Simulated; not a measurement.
# Mo2VO8, PBE: a self-consistent calculation at fixed positions

Program: an electronic-structure code (development build), plane waves with its own PAW datasets. The cell is a crystal's, with a point defect. It was generated, and needn't be a real material.

## Input

Lengths are in Å, energies in eV and positions fractional. Keys for the starting density, mixing and convergence are left out.

```yaml
crystal:
  lattice:
    - [-0.00135, 3.747489, 0.017452]
    - [9.878161, -1.877363, -0.17559]
    - [0.071046, -0.01991, -4.235015]
  atoms:
    - { symbol: Mo, position: [0.200662, 0.38757, 0.023424] }
    - { symbol: V, position: [0.824405, 0.621781, 0.038489] }
    - { symbol: O, position: [0.187535, 0.368719, 0.516524] }
    - { symbol: O, position: [0.797171, 0.626102, 0.447386] }
    - { symbol: O, position: [0.08443, 0.186674, 0.911473] }
    - { symbol: O, position: [0.914974, 0.814591, 0.880443] }
    - { symbol: Mo, position: [0.019493, 0.000219, 0.039107] }
    - { symbol: O, position: [0.709311, 0.402965, 0.904293] }
    - { symbol: O, position: [0.306673, 0.599054, 0.901937] }
    - { symbol: O, position: [0.990907, 0.004092, 0.464273] }
    - { symbol: O, position: [0.474887, 0.989404, 0.077625] }
kpoints:
  mp_grid: { grid: [5, 2, 4], shift: [0.5, 0.0, 0.5] }
magnetization:
  spin_polarized: false
scf:
  occupations: { method: fermi_dirac }
  lower_state_search: "off"
hamiltonian:
  pseudopotentials: { kind: paw }
  xc: pbe
basis:
  ecutwfc: 420
```

## Result

- Free energy: -17362.4153 eV per cell, -1578.4014 eV per atom (its zero depends on the PAW datasets)
- Energy extrapolated to zero smearing: -17362.3809 eV per cell
- Valence electrons: 89
- k-points at the start of the run: 20
- Spin: not polarised

Electrons near each atom are the smooth valence density's integral over a sphere (radii in Å: Mo 1.40, V 1.40, O 0.95). The spheres may overlap, only waves up to 11 Å⁻¹ are summed, and the values aren't ionic charges.

| Atom | Electrons |
|---|---|
| Mo 1 | 12.81 |
| V 2 | 12.93 |
| O 3 | 5.49 |
| O 4 | 5.52 |
| O 5 | 5.65 |
| O 6 | 5.57 |
| Mo 7 | 13.78 |
| O 8 | 5.71 |
| O 9 | 5.64 |
| O 10 | 5.62 |
| O 11 | 5.81 |

Long-wave Fourier components of the smooth valence density, as its integral over the cell times exp(-iG·r), in electrons:

| h k l | d, Å | Re | Im |
|---|---|---|---|
| 0 1 0 | 9.873 | -7.02 | 0.21 |
| 0 2 0 | 4.937 | 19.0 | 0.39 |
| 0 0 1 | 4.233 | 34.7 | 1.23 |
| 0 1 1 | 3.939 | -0.39 | -3.98 |
| 0 1 -1 | 3.844 | -3.57 | 5.17 |
| 1 -1 0 | 3.682 | 24.2 | -1.38 |
| 1 0 0 | 3.681 | 24.5 | -1.59 |
| 0 3 0 | 3.291 | 28.0 | 0.43 |
| 0 2 1 | 3.268 | 3.63 | -8.05 |
| 1 -2 0 | 3.257 | -10.3 | -0.54 |
| 1 1 0 | 3.256 | -9.12 | -1.49 |
| 0 2 -1 | 3.161 | 9.73 | 7.25 |
| 1 -1 -1 | 2.800 | 5.88 | -2.77 |
| 1 0 -1 | 2.782 | 3.64 | -2.34 |

This state isn't known to be the ground state.
